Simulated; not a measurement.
# Cu2Na2Tm2, a composed functional: a self-consistent calculation at fixed positions

Program: an electronic-structure code (development build), plane waves with its own PAW datasets. The cell is a known structure type with other elements put in, at an estimated volume. It was generated, and needn't be a real material.

## Input

Lengths are in Å, energies in eV and positions fractional. Keys for the starting density, mixing and convergence are left out.

```yaml
crystal:
  lattice:
    - [4.17611938, 0.0, 0.0]
    - [0.0, 4.17611938, 0.0]
    - [0.0, 0.0, 6.77904306]
  atoms:
    - { symbol: Cu, position: [0.75, 0.25, 0.5] }
    - { symbol: Cu, position: [0.25, 0.75, 0.5] }
    - { symbol: Na, position: [0.25, 0.25, 0.166] }
    - { symbol: Na, position: [0.75, 0.75, 0.834] }
    - { symbol: Tm, position: [0.25, 0.25, 0.723] }
    - { symbol: Tm, position: [0.75, 0.75, 0.277] }
kpoints:
  mp_grid: { grid: [4, 4, 3], shift: [0.5, 0.5, 0.5] }
magnetization:
  spin_polarized: false
scf:
  occupations: { method: fermi_dirac, width: 0.0899 }
  lower_state_search: "off"
hamiltonian:
  pseudopotentials: { kind: paw }
  xc: { exchange: { b88: 0.61, slater: 0.39 }, correlation: pbe }
basis:
  ecutwfc: 420
```

## Result

- Free energy: -41751.5410 eV per cell, -6958.5902 eV per atom (its zero depends on the PAW datasets)
- Energy extrapolated to zero smearing: -41751.1949 eV per cell
- Valence electrons: 102
- k-points at the start of the run: 6
- Spin: not polarised

Electrons near each atom are the smooth valence density's integral over a sphere (radii in Å: Cu 1.40, Na 1.40, Tm 1.40). The spheres may overlap, only waves up to 11 Å⁻¹ are summed, and the values aren't ionic charges.

| Atom | Electrons |
|---|---|
| Cu 1 | 18.80 |
| Cu 2 | 18.80 |
| Na 3 | 8.48 |
| Na 4 | 8.48 |
| Tm 5 | 21.23 |
| Tm 6 | 21.23 |

Long-wave Fourier components of the smooth valence density, as its integral over the cell times exp(-iG·r), in electrons:

| h k l | d, Å | Re | Im |
|---|---|---|---|
| 0 0 1 | 6.779 | -34.7 | 0.00 |
| 0 1 1 | 3.556 | 21.7 | 0.00 |
| 0 1 -1 | 3.556 | -21.7 | 0.00 |
| 1 0 1 | 3.556 | 21.7 | 0.00 |
| 1 0 -1 | 3.556 | -21.7 | 0.00 |
| 0 0 2 | 3.389 | -7.88 | 0.00 |
| 1 1 0 | 2.953 | -15.5 | 0.00 |
| 1 -1 0 | 2.953 | 15.5 | 0.00 |
| 1 1 1 | 2.707 | -28.9 | 0.00 |
| 1 1 -1 | 2.707 | -28.9 | 0.00 |
| 1 -1 1 | 2.707 | 28.9 | 0.00 |
| 1 -1 -1 | 2.707 | 28.9 | 0.00 |
| 0 1 2 | 2.632 | -20.5 | 0.00 |
| 0 1 -2 | 2.632 | 20.5 | 0.00 |

This state isn't known to be the ground state.
